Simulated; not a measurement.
# Cu3VSe4, PBE: a self-consistent calculation at fixed positions

Program: an electronic-structure code (development build), plane waves with its own PAW datasets. The cell is disordered. It was generated, and needn't be a real material.

## Input

Lengths are in Å, energies in eV and positions fractional. Keys for the starting density, mixing and convergence are left out.

```yaml
crystal:
  lattice:
    - [4.828777, 0.379556, -0.427622]
    - [1.090838, 5.979191, 1.13322]
    - [-0.641321, -1.257189, 6.39302]
  atoms:
    - { symbol: Cu, position: [0.594709, 0.777105, 0.825836] }
    - { symbol: Cu, position: [0.196018, 0.586443, 0.009007] }
    - { symbol: Cu, position: [0.794625, 0.335251, 0.108504] }
    - { symbol: V, position: [0.425522, 0.269113, 0.678314] }
    - { symbol: Se, position: [0.236293, 0.70726, 0.435763] }
    - { symbol: Se, position: [0.694165, 0.994524, 0.352632] }
    - { symbol: Se, position: [0.033153, 0.025664, 0.828882] }
    - { symbol: Se, position: [0.817034, 0.502582, 0.515983] }
kpoints:
  mp_grid: { grid: [4, 3, 3], shift: [0.5, 0.5, 0.5] }
magnetization:
  spin_polarized: false
scf:
  occupations: { method: fermi_dirac }
  lower_state_search: "off"
hamiltonian:
  pseudopotentials: { kind: paw }
  xc: pbe
basis:
  ecutwfc: 420
```

## Result

- Free energy: -44659.1992 eV per cell, -5582.3999 eV per atom (its zero depends on the PAW datasets)
- Energy extrapolated to zero smearing: -44659.0222 eV per cell
- Valence electrons: 134
- k-points at the start of the run: 18
- Spin: not polarised

Electrons near each atom are the smooth valence density's integral over a sphere (radii in Å: Cu 1.40, V 1.40, Se 1.40). The spheres may overlap, only waves up to 11 Å⁻¹ are summed, and the values aren't ionic charges.

| Atom | Electrons |
|---|---|
| Cu 1 | 18.04 |
| Cu 2 | 18.01 |
| Cu 3 | 18.00 |
| V 4 | 11.48 |
| Se 5 | 14.73 |
| Se 6 | 14.70 |
| Se 7 | 14.74 |
| Se 8 | 14.78 |

Long-wave Fourier components of the smooth valence density, as its integral over the cell times exp(-iG·r), in electrons:

| h k l | d, Å | Re | Im |
|---|---|---|---|
| 0 0 1 | 6.415 | 5.15 | 10.8 |
| 0 1 0 | 6.008 | -12.0 | 12.3 |
| 1 0 0 | 4.633 | 2.09 | 13.7 |
| 0 1 1 | 4.438 | -11.2 | 4.73 |
| 0 1 -1 | 4.335 | 2.31 | -12.1 |
| 1 1 0 | 4.173 | 13.6 | 1.73 |
| 1 0 -1 | 4.168 | -1.71 | 2.92 |
| 1 1 -1 | 3.790 | -0.74 | 6.52 |
| 1 0 1 | 3.446 | 18.0 | -13.0 |
| 1 -1 0 | 3.312 | -23.2 | 14.2 |
| 1 1 1 | 3.264 | 21.0 | -14.5 |
| 0 0 2 | 3.208 | 13.4 | 15.2 |
| 1 -1 -1 | 3.148 | -3.17 | -18.4 |
| 0 2 0 | 3.004 | 0.80 | -1.86 |

This state isn't known to be the ground state.
